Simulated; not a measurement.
# Bi4O2, a composed functional: a self-consistent calculation at fixed positions

Program: an electronic-structure code (development build), plane waves with its own PAW datasets. The cell is a known structure type with other elements put in, then strained and with its atoms displaced. It was generated, and needn't be a real material.

## Input

Lengths are in Å, energies in eV and positions fractional. Keys for the starting density, mixing and convergence are left out.

```yaml
crystal:
  lattice:
    - [1.830825, 3.162986, 0.002664]
    - [-1.82337, 3.158683, 0.003377]
    - [-0.005045, -2.094711, 13.111354]
  atoms:
    - { symbol: Bi, position: [0.317037, 0.149866, 0.862778] }
    - { symbol: Bi, position: [0.751885, 0.789499, 0.125995] }
    - { symbol: Bi, position: [0.247385, 0.004731, 0.369104] }
    - { symbol: Bi, position: [0.923986, 0.924393, 0.63503] }
    - { symbol: O, position: [0.450956, 0.403394, 0.27652] }
    - { symbol: O, position: [0.588203, 0.497923, 0.746205] }
kpoints:
  mp_grid: { grid: [6, 6, 2], shift: [0.0, 0.0, 0.0] }
magnetization:
  spin_polarized: false
scf:
  occupations: { method: fermi_dirac }
  lower_state_search: "off"
hamiltonian:
  pseudopotentials: { kind: paw }
  xc: { exchange: { b88: 0.77, rpbe: 0.23 }, correlation: pbe }
basis:
  ecutwfc: 420
```

## Result

- Free energy: -50871.0478 eV per cell, -8478.5080 eV per atom (its zero depends on the PAW datasets)
- Energy extrapolated to zero smearing: -50871.0027 eV per cell
- Valence electrons: 72
- k-points at the start of the run: 40
- Spin: not polarised

Electrons near each atom are the smooth valence density's integral over a sphere (radii in Å: Bi 1.40, O 0.95). The spheres may overlap, only waves up to 11 Å⁻¹ are summed, and the values aren't ionic charges.

| Atom | Electrons |
|---|---|
| Bi 1 | 12.63 |
| Bi 2 | 12.62 |
| Bi 3 | 12.69 |
| Bi 4 | 12.68 |
| O 5 | 5.53 |
| O 6 | 5.54 |

Long-wave Fourier components of the smooth valence density, as its integral over the cell times exp(-iG·r), in electrons:

| h k l | d, Å | Re | Im |
|---|---|---|---|
| 0 0 1 | 13.113 | -0.94 | 1.01 |
| 0 0 2 | 6.557 | -15.6 | 1.45 |
| 0 0 3 | 4.371 | 3.26 | -3.06 |
| 0 0 4 | 3.278 | -25.2 | -3.91 |
| 1 0 0 | 3.157 | -3.98 | -2.66 |
| 0 1 0 | 3.151 | 14.1 | 2.16 |
| 1 1 -1 | 3.150 | -12.1 | -3.27 |
| 1 0 -1 | 3.126 | -5.13 | 0.95 |
| 1 1 0 | 3.122 | -4.60 | 0.14 |
| 0 1 -1 | 3.120 | -10.2 | -1.44 |
| 1 0 1 | 3.015 | -7.06 | 7.00 |
| 0 1 1 | 3.010 | -0.04 | 0.22 |
| 1 1 -2 | 3.008 | -22.1 | 2.83 |
| 1 0 -2 | 2.937 | -18.9 | 11.0 |

This state isn't known to be the ground state.
